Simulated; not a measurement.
# Re2O4, PBE +U: a self-consistent calculation at fixed positions

Program: an electronic-structure code (development build), plane waves with its own PAW datasets. The cell is a known structure type with other elements put in, at an estimated volume. It was generated, and needn't be a real material.

## Input

Lengths are in Å, energies in eV and positions fractional. Keys for the starting density, mixing and convergence are left out.

```yaml
crystal:
  lattice:
    - [4.59995964, 0.0, 0.0]
    - [0.0, 4.59995964, 0.0]
    - [0.0, 0.0, 3.02379118]
  atoms:
    - { symbol: Re, position: [0.0, 0.0, 0.0], spin: 3.0 }
    - { symbol: Re, position: [0.5, 0.5, 0.5], spin: 3.0 }
    - { symbol: O, position: [0.304, 0.304, 0.0] }
    - { symbol: O, position: [0.696, 0.696, 0.0] }
    - { symbol: O, position: [0.804, 0.196, 0.5] }
    - { symbol: O, position: [0.196, 0.804, 0.5] }
kpoints:
  mp_grid: { grid: [4, 4, 6], shift: [0.0, 0.0, 0.5] }
magnetization:
  spin_polarized: true
scf:
  occupations: { method: fermi_dirac }
hamiltonian:
  pseudopotentials: { kind: paw }
  xc: pbe
  hubbard:
    projectors: all-electron-ortho-atomic
    sites: [{ species: Re, l: d, u_eff: 3.04 }]
basis:
  ecutwfc: 420
```

## Result

- Free energy: -23997.7771 eV per cell, -3999.6295 eV per atom (its zero depends on the PAW datasets)
- Energy extrapolated to zero smearing: -23997.7721 eV per cell
- Valence electrons: 54
- k-points at the start of the run: 48 (the crystal's symmetry wasn't imposed)
- Spin: collinear
- Total spin moment of the cell: about 0.0 μB

Electrons near each atom are the smooth valence density's integral over a sphere (radii in Å: Re 1.40, O 0.95). The spheres may overlap, only waves up to 11 Å⁻¹ are summed, and the values aren't ionic charges. The spin moments are the program's own, from other spheres that don't overlap.

| Atom | Electrons | Spin moment, μB |
|---|---|---|
| Re 1 | 14.33 | -1.31 |
| Re 2 | 14.33 | 1.31 |
| O 3 | 5.89 | 0.06 |
| O 4 | 5.89 | 0.06 |
| O 5 | 5.89 | -0.06 |
| O 6 | 5.89 | -0.06 |

Long-wave Fourier components of the smooth valence density, as its integral over the cell times exp(-iG·r), in electrons:

| h k l | d, Å | Re | Im |
|---|---|---|---|
| 1 1 0 | 3.253 | 19.5 | 0.00 |
| 1 -1 0 | 3.253 | 19.5 | 0.00 |
| 0 1 1 | 2.527 | 8.10 | 0.00 |
| 0 1 -1 | 2.527 | 8.10 | 0.00 |
| 1 0 1 | 2.527 | 8.10 | 0.00 |
| 1 0 -1 | 2.527 | 8.10 | 0.00 |
| 0 2 0 | 2.300 | 0.57 | 0.00 |
| 2 0 0 | 2.300 | 0.57 | 0.00 |
| 1 1 1 | 2.215 | -12.3 | 0.00 |
| 1 1 -1 | 2.215 | -12.3 | 0.00 |
| 1 -1 1 | 2.215 | 12.3 | 0.00 |
| 1 -1 -1 | 2.215 | 12.3 | 0.00 |
| 1 2 0 | 2.057 | 7.50 | 0.00 |
| 1 -2 0 | 2.057 | -7.50 | 0.00 |

This state isn't known to be the ground state.
